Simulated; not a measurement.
# Pb2Ag2Br2O2, PBE: a self-consistent calculation at fixed positions

Program: an electronic-structure code (development build), plane waves with its own PAW datasets. The cell is strained, with displaced atoms. It was generated, and needn't be a real material.

## Input

Lengths are in Å, energies in eV and positions fractional. Keys for the starting density, mixing and convergence are left out.

```yaml
crystal:
  lattice:
    - [3.906025, -0.007802, 0.000291]
    - [-0.007802, 3.903321, -0.024444]
    - [0.000809, -0.067971, 10.835997]
  atoms:
    - { symbol: Pb, position: [0.276912, 0.268092, 0.893835] }
    - { symbol: Pb, position: [0.745927, 0.762793, 0.106439] }
    - { symbol: Ag, position: [0.225354, 0.229327, 0.349586] }
    - { symbol: Ag, position: [0.738264, 0.742296, 0.674403] }
    - { symbol: Br, position: [0.290709, 0.285023, 0.578117] }
    - { symbol: Br, position: [0.736712, 0.774704, 0.403206] }
    - { symbol: O, position: [0.704984, 0.267965, 0.990987] }
    - { symbol: O, position: [0.28101, 0.753407, 0.005272] }
kpoints:
  mp_grid: { grid: [5, 5, 2], shift: [0.0, 0.5, 0.5] }
magnetization:
  spin_polarized: false
scf:
  occupations: { method: fermi_dirac }
  lower_state_search: "off"
hamiltonian:
  pseudopotentials: { kind: paw }
  xc: pbe
basis:
  ecutwfc: 420
```

## Result

- Free energy: -45692.8894 eV per cell, -5711.6112 eV per atom (its zero depends on the PAW datasets)
- Energy extrapolated to zero smearing: -45692.8881 eV per cell
- Valence electrons: 92
- k-points at the start of the run: 25
- Spin: not polarised

Electrons near each atom are the smooth valence density's integral over a sphere (radii in Å: Pb 1.40, Ag 1.40, Br 1.40, O 0.95). The spheres may overlap, only waves up to 11 Å⁻¹ are summed, and the values aren't ionic charges.

| Atom | Electrons |
|---|---|
| Pb 1 | 12.21 |
| Pb 2 | 12.09 |
| Ag 3 | 18.00 |
| Ag 4 | 17.84 |
| Br 5 | 6.16 |
| Br 6 | 6.14 |
| O 7 | 5.74 |
| O 8 | 5.70 |

Long-wave Fourier components of the smooth valence density, as its integral over the cell times exp(-iG·r), in electrons:

| h k l | d, Å | Re | Im |
|---|---|---|---|
| 0 0 1 | 10.835 | 2.19 | 0.91 |
| 0 0 2 | 5.418 | 6.26 | 3.07 |
| 1 0 0 | 3.906 | -4.34 | 0.28 |
| 0 1 0 | 3.903 | 0.18 | 0.23 |
| 0 1 -1 | 3.687 | 7.36 | 6.03 |
| 1 0 1 | 3.675 | -12.7 | -1.97 |
| 1 0 -1 | 3.674 | 6.05 | 5.71 |
| 0 1 1 | 3.658 | -9.73 | -1.97 |
| 0 0 3 | 3.612 | 30.5 | -5.86 |
| 0 1 -2 | 3.186 | -34.7 | -5.77 |
| 1 0 2 | 3.169 | 28.8 | -2.27 |
| 1 0 -2 | 3.168 | -35.2 | -6.22 |
| 0 1 2 | 3.148 | 32.8 | -2.51 |
| 1 -1 0 | 2.767 | 34.0 | 0.53 |

This state isn't known to be the ground state.
